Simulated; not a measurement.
# BaTaS2, PBE: a self-consistent calculation at fixed positions

Program: an electronic-structure code (development build), plane waves with its own PAW datasets. The cell is a known structure type with other elements put in, then strained and with its atoms displaced. It was generated, and needn't be a real material.

## Input

Lengths are in Å, energies in eV and positions fractional. Keys for the starting density, mixing and convergence are left out.

```yaml
crystal:
  lattice:
    - [3.723179, 0.000589, 0.015892]
    - [-1.861079, 3.319199, -0.032301]
    - [0.031058, -0.05496, 7.465985]
  atoms:
    - { symbol: Ba, position: [0.348111, 0.682793, 0.538132] }
    - { symbol: Ta, position: [0.002634, 0.005339, 0.997393] }
    - { symbol: S, position: [0.326723, 0.674842, 0.184281] }
    - { symbol: S, position: [0.672099, 0.347647, 0.818406] }
kpoints:
  mp_grid: { grid: [6, 5, 3], shift: [0.5, 0.5, 0.5] }
magnetization:
  spin_polarized: false
scf:
  occupations: { method: fermi_dirac }
  lower_state_search: "off"
hamiltonian:
  pseudopotentials: { kind: paw }
  xc: pbe
basis:
  ecutwfc: 420
```

## Result

- Free energy: -17689.1906 eV per cell, -4422.2976 eV per atom (its zero depends on the PAW datasets)
- Energy extrapolated to zero smearing: -17689.1413 eV per cell
- Valence electrons: 35
- k-points at the start of the run: 45
- Spin: not polarised

Electrons near each atom are the smooth valence density's integral over a sphere (radii in Å: Ba 1.40, Ta 1.40, S 1.32). The spheres may overlap, only waves up to 11 Å⁻¹ are summed, and the values aren't ionic charges.

| Atom | Electrons |
|---|---|
| Ba 1 | 7.54 |
| Ta 2 | 11.06 |
| S 3 | 5.52 |
| S 4 | 5.54 |

Long-wave Fourier components of the smooth valence density, as its integral over the cell times exp(-iG·r), in electrons:

| h k l | d, Å | Re | Im |
|---|---|---|---|
| 0 0 1 | 7.465 | 7.84 | 2.09 |
| 0 0 2 | 3.733 | 7.42 | -1.95 |
| 0 1 0 | 3.319 | 2.42 | 3.74 |
| 1 0 0 | 3.248 | 2.03 | -3.37 |
| 1 -1 0 | 3.247 | 2.02 | 3.31 |
| 0 1 -1 | 3.050 | 3.40 | -2.80 |
| 0 1 1 | 3.017 | 10.3 | -3.73 |
| 1 -1 1 | 2.993 | 10.5 | -2.83 |
| 1 0 1 | 2.978 | 3.79 | 2.26 |
| 1 0 -1 | 2.978 | 11.0 | 2.94 |
| 1 -1 -1 | 2.962 | 3.63 | -2.85 |
| 0 1 -2 | 2.499 | 2.32 | 1.10 |
| 0 0 3 | 2.488 | 0.03 | 1.93 |
| 1 -1 2 | 2.467 | 8.16 | 2.60 |

This state isn't known to be the ground state.
